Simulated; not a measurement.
# W2Mg2H, r2SCAN: a self-consistent calculation at fixed positions

Program: an electronic-structure code (development build), plane waves with its own PAW datasets. The cell is a crystal's, with a point defect. It was generated, and needn't be a real material.

## Input

Lengths are in Å, energies in eV and positions fractional. Keys for the starting density, mixing and convergence are left out.

```yaml
crystal:
  lattice:
    - [4.897753, 0.047113, 0.040611]
    - [0.056978, 5.897821, 0.079729]
    - [0.072352, 0.069589, 5.149333]
  atoms:
    - { symbol: W, position: [0.014628, 0.172427, 0.274997] }
    - { symbol: W, position: [0.991544, 0.803382, 0.756587] }
    - { symbol: Mg, position: [0.497892, 0.68275, 0.269575] }
    - { symbol: Mg, position: [0.487414, 0.326552, 0.73006] }
    - { symbol: H, position: [0.389481, 0.052804, 0.507276] }
kpoints:
  mp_grid: { grid: [4, 3, 4], shift: [0.5, 0.0, 0.0] }
magnetization:
  spin_polarized: false
scf:
  occupations: { method: methfessel_paxton, width: 0.0117 }
  lower_state_search: "off"
hamiltonian:
  pseudopotentials: { kind: paw }
  xc: r2scan
basis:
  ecutwfc: 500
```

## Result

- Free energy: -24649.9662 eV per cell, -4929.9932 eV per atom (its zero depends on the PAW datasets)
- Energy extrapolated to zero smearing: -24649.9662 eV per cell
- Valence electrons: 49
- k-points at the start of the run: 24
- Spin: not polarised

Electrons near each atom are the smooth valence density's integral over a sphere (radii in Å: W 1.40, Mg 1.40, H 0.66). The spheres may overlap, only waves up to 11 Å⁻¹ are summed, and the values aren't ionic charges.

| Atom | Electrons |
|---|---|
| W 1 | 11.70 |
| W 2 | 11.69 |
| Mg 3 | 8.55 |
| Mg 4 | 8.60 |
| H 5 | 0.55 |

Long-wave Fourier components of the smooth valence density, as its integral over the cell times exp(-iG·r), in electrons:

| h k l | d, Å | Re | Im |
|---|---|---|---|
| 0 1 0 | 5.895 | 2.47 | 0.65 |
| 0 0 1 | 5.147 | -4.29 | 0.16 |
| 1 0 0 | 4.896 | 3.94 | -1.76 |
| 0 1 1 | 3.930 | -3.23 | 0.30 |
| 0 1 -1 | 3.827 | 2.22 | 3.51 |
| 1 1 0 | 3.802 | 11.6 | 0.20 |
| 1 -1 0 | 3.732 | 15.1 | -0.92 |
| 1 0 1 | 3.587 | 0.69 | 0.80 |
| 1 0 -1 | 3.509 | 2.16 | 0.56 |
| 1 1 1 | 3.109 | -27.2 | 0.58 |
| 1 -1 -1 | 3.022 | -25.8 | -0.38 |
| 1 -1 1 | 3.021 | 23.8 | -0.99 |
| 1 1 -1 | 3.009 | 25.6 | 2.40 |
| 0 2 0 | 2.948 | -17.3 | -1.36 |

This state isn't known to be the ground state.
